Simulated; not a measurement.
# Hg3Ge2S8K2, PBE: a self-consistent calculation at fixed positions

Program: an electronic-structure code (development build), plane waves with its own PAW datasets. The cell is strained, with displaced atoms. It was generated, and needn't be a real material.

## Input

Lengths are in Å, energies in eV and positions fractional. Keys for the starting density, mixing and convergence are left out.

```yaml
crystal:
  lattice:
    - [4.769789, 4.142265, 0.030983]
    - [4.731721, -4.098578, -0.004564]
    - [0.747133, -0.037395, -9.538945]
  atoms:
    - { symbol: Hg, position: [0.645239, 0.351061, 0.503509] }
    - { symbol: Hg, position: [0.146856, 0.847165, 0.511601] }
    - { symbol: Hg, position: [0.486975, 0.487846, 0.00535] }
    - { symbol: Ge, position: [0.110498, 0.415417, 0.289303] }
    - { symbol: Ge, position: [0.555265, 0.896509, 0.732576] }
    - { symbol: S, position: [0.241556, 0.254724, 0.453848] }
    - { symbol: S, position: [0.755585, 0.747081, 0.514066] }
    - { symbol: S, position: [0.261806, 0.276797, 0.089596] }
    - { symbol: S, position: [0.707012, 0.751819, 0.915685] }
    - { symbol: S, position: [0.733813, 0.392547, 0.258329] }
    - { symbol: S, position: [0.566331, 0.257791, 0.717262] }
    - { symbol: S, position: [0.170146, 0.749952, 0.255204] }
    - { symbol: S, position: [0.257408, 0.846776, 0.7485] }
    - { symbol: K, position: [0.609814, 0.962661, 0.237297] }
    - { symbol: K, position: [0.037066, 0.366114, 0.788556] }
kpoints:
  mp_grid: { grid: [3, 3, 2], shift: [0.5, 0.5, 0.5] }
magnetization:
  spin_polarized: false
scf:
  occupations: { method: fermi_dirac }
  lower_state_search: "off"
hamiltonian:
  pseudopotentials: { kind: paw }
  xc: pbe
basis:
  ecutwfc: 420
```

## Result

- Free energy: -60327.0480 eV per cell, -4021.8032 eV per atom (its zero depends on the PAW datasets)
- Energy extrapolated to zero smearing: -60327.0479 eV per cell
- Valence electrons: 154
- k-points at the start of the run: 9
- Spin: not polarised

Electrons near each atom are the smooth valence density's integral over a sphere (radii in Å: Hg 1.40, Ge 1.40, S 1.32, K 1.40). The spheres may overlap, only waves up to 11 Å⁻¹ are summed, and the values aren't ionic charges.

| Atom | Electrons |
|---|---|
| Hg 1 | 18.87 |
| Hg 2 | 18.59 |
| Hg 3 | 18.79 |
| Ge 4 | 13.59 |
| Ge 5 | 13.64 |
| S 6 | 5.62 |
| S 7 | 5.25 |
| S 8 | 5.59 |
| S 9 | 5.46 |
| S 10 | 5.34 |
| S 11 | 5.61 |
| S 12 | 5.35 |
| S 13 | 5.68 |
| K 14 | 7.86 |
| K 15 | 7.82 |

Long-wave Fourier components of the smooth valence density, as its integral over the cell times exp(-iG·r), in electrons:

| h k l | d, Å | Re | Im |
|---|---|---|---|
| 0 0 1 | 9.541 | -24.0 | -0.20 |
| 1 0 0 | 6.248 | -22.5 | -4.77 |
| 0 1 0 | 6.188 | -18.7 | -2.58 |
| 1 0 1 | 5.334 | -25.3 | -14.2 |
| 0 1 1 | 5.329 | -26.9 | 14.5 |
| 1 0 -1 | 5.127 | -9.38 | 12.7 |
| 0 1 -1 | 5.064 | -4.52 | -16.4 |
| 0 0 2 | 4.770 | 9.00 | 1.32 |
| 1 1 0 | 4.737 | 9.24 | 1.23 |
| 1 1 1 | 4.376 | -2.37 | 1.28 |
| 1 1 -1 | 4.121 | -23.2 | -1.08 |
| 1 -1 0 | 4.120 | -5.03 | -8.03 |
| 0 1 2 | 3.884 | -14.7 | -8.96 |
| 1 0 2 | 3.873 | -10.5 | 11.8 |

This state isn't known to be the ground state.
